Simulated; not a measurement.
# Nd2Cu2O2S2, a composed functional: a self-consistent calculation at fixed positions

Program: an electronic-structure code (development build), plane waves with its own PAW datasets. The cell is strained, with displaced atoms. It was generated, and needn't be a real material.

## Input

Lengths are in Å, energies in eV and positions fractional. Keys for the starting density, mixing and convergence are left out.

```yaml
crystal:
  lattice:
    - [4.022928, -0.03319, -0.007318]
    - [-0.03319, 4.048097, 0.007051]
    - [-0.015735, 0.015162, 8.621845]
  atoms:
    - { symbol: Nd, position: [0.2391, 0.242656, 0.145649] }
    - { symbol: Nd, position: [0.749128, 0.751569, 0.850156] }
    - { symbol: Cu, position: [0.258745, 0.761442, 0.490394] }
    - { symbol: Cu, position: [0.762035, 0.23221, 0.5136] }
    - { symbol: O, position: [0.256495, 0.740241, 0.996144] }
    - { symbol: O, position: [0.735229, 0.224858, 0.003528] }
    - { symbol: S, position: [0.258929, 0.25901, 0.659781] }
    - { symbol: S, position: [0.762735, 0.746005, 0.32779] }
kpoints:
  mp_grid: { grid: [5, 5, 2], shift: [0.0, 0.5, 0.0] }
magnetization:
  spin_polarized: false
scf:
  occupations: { method: cold, width: 0.1024 }
  lower_state_search: "off"
hamiltonian:
  pseudopotentials: { kind: paw }
  xc: { exchange: { rpw86: 0.65, rpbe: 0.35 }, correlation: lyp }
basis:
  ecutwfc: 420
```

## Result

- Free energy: -31004.8236 eV per cell, -3875.6029 eV per atom (its zero depends on the PAW datasets)
- Energy extrapolated to zero smearing: -31004.7982 eV per cell
- Valence electrons: 90
- k-points at the start of the run: 26
- Spin: not polarised

Electrons near each atom are the smooth valence density's integral over a sphere (radii in Å: Nd 1.40, Cu 1.40, O 0.95, S 1.32). The spheres may overlap, only waves up to 11 Å⁻¹ are summed, and the values aren't ionic charges.

| Atom | Electrons |
|---|---|
| Nd 1 | 11.52 |
| Nd 2 | 11.51 |
| Cu 3 | 18.44 |
| Cu 4 | 18.46 |
| O 5 | 5.70 |
| O 6 | 5.70 |
| S 7 | 5.43 |
| S 8 | 5.39 |

Long-wave Fourier components of the smooth valence density, as its integral over the cell times exp(-iG·r), in electrons:

| h k l | d, Å | Re | Im |
|---|---|---|---|
| 0 0 1 | 8.622 | -15.3 | 0.44 |
| 0 0 2 | 4.311 | 34.1 | -1.25 |
| 0 1 0 | 4.048 | 3.66 | 0.15 |
| 1 0 0 | 4.022 | 0.29 | -0.01 |
| 0 1 1 | 3.669 | -6.78 | -0.25 |
| 0 1 -1 | 3.659 | 2.81 | 0.30 |
| 1 0 -1 | 3.650 | 8.14 | 0.85 |
| 1 0 1 | 3.640 | -9.55 | -0.64 |
| 0 1 2 | 2.956 | -18.4 | -0.82 |
| 1 0 -2 | 2.946 | 11.7 | -0.39 |
| 0 1 -2 | 2.946 | 24.5 | -0.12 |
| 1 0 2 | 2.936 | -12.5 | -1.24 |
| 1 -1 0 | 2.877 | -19.9 | 3.15 |
| 0 0 3 | 2.874 | -25.8 | 1.21 |

This state isn't known to be the ground state.
